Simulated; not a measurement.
# Rh2Be2S2, r2SCAN: a self-consistent calculation at fixed positions

Program: an electronic-structure code (development build), plane waves with its own PAW datasets. The cell is a known structure type with other elements put in, at an estimated volume. It was generated, and needn't be a real material.

## Input

Lengths are in Å, energies in eV and positions fractional. Keys for the starting density, mixing and convergence are left out.

```yaml
crystal:
  lattice:
    - [3.589024, 0.0, 0.0]
    - [0.0, 3.589024, 0.0]
    - [0.0, 0.0, 6.1094]
  atoms:
    - { symbol: Rh, position: [0.0, 0.5, 0.2] }
    - { symbol: Rh, position: [0.5, 0.0, 0.8] }
    - { symbol: Be, position: [0.0, 0.0, 0.0] }
    - { symbol: Be, position: [0.5, 0.5, 0.0] }
    - { symbol: S, position: [0.0, 0.5, 0.647] }
    - { symbol: S, position: [0.5, 0.0, 0.353] }
kpoints:
  mp_grid: { grid: [5, 5, 3], shift: [0.0, 0.0, 0.0] }
magnetization:
  spin_polarized: false
scf:
  occupations: { method: tetrahedron }
  lower_state_search: "off"
hamiltonian:
  pseudopotentials: { kind: paw }
  xc: r2scan
basis:
  ecutwfc: 500
```

## Result

- Free energy: -14827.8426 eV per cell, -2471.3071 eV per atom (its zero depends on the PAW datasets)
- Valence electrons: 50
- k-points at the start of the run: 12
- Spin: not polarised

Electrons near each atom are the smooth valence density's integral over a sphere (radii in Å: Rh 1.40, Be 1.31, S 1.32). The spheres may overlap, only waves up to 11 Å⁻¹ are summed, and the values aren't ionic charges.

| Atom | Electrons |
|---|---|
| Rh 1 | 16.47 |
| Rh 2 | 16.47 |
| Be 3 | 2.70 |
| Be 4 | 2.70 |
| S 5 | 5.16 |
| S 6 | 5.16 |

Long-wave Fourier components of the smooth valence density, as its integral over the cell times exp(-iG·r), in electrons:

| h k l | d, Å | Re | Im |
|---|---|---|---|
| 0 0 1 | 6.109 | 6.47 | 0.00 |
| 0 1 1 | 3.095 | 0.00 | 16.6 |
| 0 1 -1 | 3.095 | 0.00 | -16.6 |
| 1 0 1 | 3.095 | 0.00 | -16.6 |
| 1 0 -1 | 3.095 | 0.00 | 16.6 |
| 0 0 2 | 3.055 | -17.6 | 0.00 |
| 1 1 0 | 2.538 | -21.3 | 0.00 |
| 1 -1 0 | 2.538 | -21.3 | 0.00 |
| 1 1 1 | 2.344 | -3.04 | 0.00 |
| 1 1 -1 | 2.344 | -3.04 | 0.00 |
| 1 -1 1 | 2.344 | -3.04 | 0.00 |
| 1 -1 -1 | 2.344 | -3.04 | 0.00 |
| 0 1 2 | 2.326 | 0.00 | 12.5 |
| 0 1 -2 | 2.326 | 0.00 | -12.5 |

This state isn't known to be the ground state.
